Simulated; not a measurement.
# V2O4, PBE +U: a self-consistent calculation at fixed positions

Program: an electronic-structure code (development build), plane waves with its own PAW datasets. The cell is a known structure type with other elements put in, at an estimated volume. It was generated, and needn't be a real material.

## Input

Lengths are in Å, energies in eV and positions fractional. Keys for the starting density, mixing and convergence are left out.

```yaml
crystal:
  lattice:
    - [4.61986749, 0.0, 0.0]
    - [0.0, 4.61986749, 0.0]
    - [0.0, 0.0, 3.03687764]
  atoms:
    - { symbol: V, position: [0.0, 0.0, 0.0], spin: 1.0 }
    - { symbol: V, position: [0.5, 0.5, 0.5], spin: 1.0 }
    - { symbol: O, position: [0.304, 0.304, 0.0] }
    - { symbol: O, position: [0.696, 0.696, 0.0] }
    - { symbol: O, position: [0.804, 0.196, 0.5] }
    - { symbol: O, position: [0.196, 0.804, 0.5] }
kpoints:
  mp_grid: { grid: [4, 4, 6], shift: [0.0, 0.0, 0.5] }
magnetization:
  spin_polarized: true
scf:
  occupations: { method: gaussian, width: 0.0312 }
hamiltonian:
  pseudopotentials: { kind: paw }
  xc: pbe
  hubbard:
    projectors: all-electron-ortho-atomic
    sites: [{ species: V, l: d, u_eff: 5.46 }]
basis:
  ecutwfc: 420
```

## Result

- Free energy: -8089.4677 eV per cell, -1348.2446 eV per atom (its zero depends on the PAW datasets)
- Energy extrapolated to zero smearing: -8089.4677 eV per cell
- Valence electrons: 50
- k-points at the start of the run: 18
- Spin: collinear
- Total spin moment of the cell: about 2.0 μB

Electrons near each atom are the smooth valence density's integral over a sphere (radii in Å: V 1.40, O 0.95). The spheres may overlap, only waves up to 11 Å⁻¹ are summed, and the values aren't ionic charges. The spin moments are the program's own, from other spheres that don't overlap.

| Atom | Electrons | Spin moment, μB |
|---|---|---|
| V 1 | 12.71 | 0.94 |
| V 2 | 12.71 | 0.94 |
| O 3 | 5.72 | -0.09 |
| O 4 | 5.72 | -0.09 |
| O 5 | 5.72 | -0.09 |
| O 6 | 5.72 | -0.09 |

Long-wave Fourier components of the smooth valence density, as its integral over the cell times exp(-iG·r), in electrons:

| h k l | d, Å | Re | Im |
|---|---|---|---|
| 1 1 0 | 3.267 | 19.1 | 0.00 |
| 1 -1 0 | 3.267 | 19.1 | 0.00 |
| 0 1 1 | 2.538 | 8.90 | 0.00 |
| 0 1 -1 | 2.538 | 8.90 | 0.00 |
| 1 0 1 | 2.538 | 8.90 | 0.00 |
| 1 0 -1 | 2.538 | 8.90 | 0.00 |
| 0 2 0 | 2.310 | 1.95 | 0.00 |
| 2 0 0 | 2.310 | 1.95 | 0.00 |
| 1 1 1 | 2.224 | -12.3 | 0.00 |
| 1 1 -1 | 2.224 | -12.3 | 0.00 |
| 1 -1 1 | 2.224 | 12.3 | 0.00 |
| 1 -1 -1 | 2.224 | 12.3 | 0.00 |
| 1 2 0 | 2.066 | 7.68 | 0.00 |
| 1 -2 0 | 2.066 | -7.68 | 0.00 |

This state isn't known to be the ground state.
